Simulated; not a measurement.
# Zr8Ni2, r2SCAN: a self-consistent calculation at fixed positions

Program: an electronic-structure code (development build), plane waves with its own PAW datasets. The cell is a known structure type with other elements put in, then strained and with its atoms displaced. It was generated, and needn't be a real material.

## Input

Lengths are in Å, energies in eV and positions fractional. Keys for the starting density, mixing and convergence are left out.

```yaml
crystal:
  lattice:
    - [-3.8726, 3.896011, 3.576527]
    - [3.818461, -3.916222, 3.539615]
    - [3.823882, 3.867504, -3.598516]
  atoms:
    - { symbol: Zr, position: [0.235512, 0.922669, 0.306522] }
    - { symbol: Zr, position: [0.677467, 0.88528, 0.189836] }
    - { symbol: Zr, position: [0.626936, 0.916777, 0.689546] }
    - { symbol: Zr, position: [0.673141, 0.471647, 0.795723] }
    - { symbol: Zr, position: [0.539925, 0.344957, 0.202613] }
    - { symbol: Zr, position: [0.071489, 0.761313, 0.704029] }
    - { symbol: Zr, position: [0.126551, 0.317392, 0.810092] }
    - { symbol: Zr, position: [0.065748, 0.364356, 0.295573] }
    - { symbol: Ni, position: [0.999373, 0.005752, 0.996678] }
    - { symbol: Ni, position: [0.76067, 0.253469, 0.481305] }
kpoints:
  mp_grid: { grid: [4, 4, 4], shift: [0.0, 0.5, 0.0] }
magnetization:
  spin_polarized: false
scf:
  occupations: { method: fermi_dirac }
  lower_state_search: "off"
hamiltonian:
  pseudopotentials: { kind: paw }
  xc: r2scan
basis:
  ecutwfc: 500
```

## Result

- Free energy: -45249.4387 eV per cell, -4524.9439 eV per atom (its zero depends on the PAW datasets)
- Energy extrapolated to zero smearing: -45249.2240 eV per cell
- Valence electrons: 132
- k-points at the start of the run: 32
- Spin: not polarised

Electrons near each atom are the smooth valence density's integral over a sphere (radii in Å: Zr 1.40, Ni 1.38). The spheres may overlap, only waves up to 11 Å⁻¹ are summed, and the values aren't ionic charges.

| Atom | Electrons |
|---|---|
| Zr 1 | 10.00 |
| Zr 2 | 10.20 |
| Zr 3 | 10.10 |
| Zr 4 | 10.07 |
| Zr 5 | 10.06 |
| Zr 6 | 10.13 |
| Zr 7 | 10.08 |
| Zr 8 | 10.21 |
| Ni 9 | 18.56 |
| Ni 10 | 18.58 |

Long-wave Fourier components of the smooth valence density, as its integral over the cell times exp(-iG·r), in electrons:

| h k l | d, Å | Re | Im |
|---|---|---|---|
| 1 -1 0 | 5.481 | -0.36 | 2.11 |
| 0 0 1 | 5.411 | 0.38 | -1.65 |
| 0 1 -1 | 5.261 | 19.4 | 15.3 |
| 1 0 -1 | 5.248 | 14.0 | -17.1 |
| 1 0 0 | 5.230 | 17.8 | 18.3 |
| 0 1 0 | 5.168 | 15.5 | -17.3 |
| 1 -1 1 | 3.881 | 37.2 | 3.82 |
| 1 -1 -1 | 3.821 | 35.4 | -2.25 |
| 1 1 -1 | 3.558 | 1.70 | 4.01 |
| 2 -1 0 | 3.127 | 2.70 | -2.89 |
| 1 -2 1 | 3.123 | 2.94 | 8.36 |
| 2 -1 -1 | 3.115 | 7.49 | 4.95 |
| 0 1 -2 | 3.114 | 1.25 | -5.08 |
| 1 0 -2 | 3.095 | 5.95 | 1.91 |

This state isn't known to be the ground state.
